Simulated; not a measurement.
# CeP3, a composed functional: a self-consistent calculation at fixed positions

Program: an electronic-structure code (development build), plane waves with its own PAW datasets. The cell is a known structure type with other elements put in, at an estimated volume. It was generated, and needn't be a real material.

## Input

Lengths are in Å, energies in eV and positions fractional. Keys for the starting density, mixing and convergence are left out.

```yaml
crystal:
  lattice:
    - [4.221328, 0.0, 0.0]
    - [0.0, 4.221328, 0.0]
    - [0.0, 0.0, 4.221328]
  atoms:
    - { symbol: Ce, position: [0.0, 0.0, 0.0] }
    - { symbol: P, position: [0.0, 0.5, 0.5] }
    - { symbol: P, position: [0.5, 0.0, 0.5] }
    - { symbol: P, position: [0.5, 0.5, 0.0] }
kpoints:
  mp_grid: { grid: [4, 4, 4], shift: [0.5, 0.5, 0.5] }
magnetization:
  spin_polarized: false
scf:
  occupations: { method: methfessel_paxton, width: 0.1095 }
  lower_state_search: standard
hamiltonian:
  pseudopotentials: { kind: paw }
  xc: { exchange: r2scan, correlation: pbesol }
basis:
  ecutwfc: 500
```

## Result

- Free energy: -8886.8108 eV per cell, -2221.7027 eV per atom (its zero depends on the PAW datasets)
- Energy extrapolated to zero smearing: -8886.8102 eV per cell
- Valence electrons: 27
- k-points at the start of the run: 4
- Spin: not polarised

Electrons near each atom are the smooth valence density's integral over a sphere (radii in Å: Ce 1.40, P 1.39). The spheres may overlap, only waves up to 11 Å⁻¹ are summed, and the values aren't ionic charges.

| Atom | Electrons |
|---|---|
| Ce 1 | 9.37 |
| P 2 | 4.34 |
| P 3 | 4.34 |
| P 4 | 4.34 |

Long-wave Fourier components of the smooth valence density, as its integral over the cell times exp(-iG·r), in electrons:

| h k l | d, Å | Re | Im |
|---|---|---|---|
| 0 0 1 | 4.221 | 4.16 | 0.00 |
| 0 1 0 | 4.221 | 4.16 | 0.00 |
| 1 0 0 | 4.221 | 4.16 | 0.00 |
| 0 1 1 | 2.985 | 2.65 | 0.00 |
| 0 1 -1 | 2.985 | 2.65 | 0.00 |
| 1 0 1 | 2.985 | 2.65 | 0.00 |
| 1 0 -1 | 2.985 | 2.65 | 0.00 |
| 1 1 0 | 2.985 | 2.65 | 0.00 |
| 1 -1 0 | 2.985 | 2.65 | 0.00 |
| 1 1 1 | 2.437 | 5.74 | 0.00 |
| 1 1 -1 | 2.437 | 5.74 | 0.00 |
| 1 -1 1 | 2.437 | 5.74 | 0.00 |
| 1 -1 -1 | 2.437 | 5.74 | 0.00 |
| 0 0 2 | 2.111 | 3.13 | 0.00 |

This state isn't known to be the ground state.
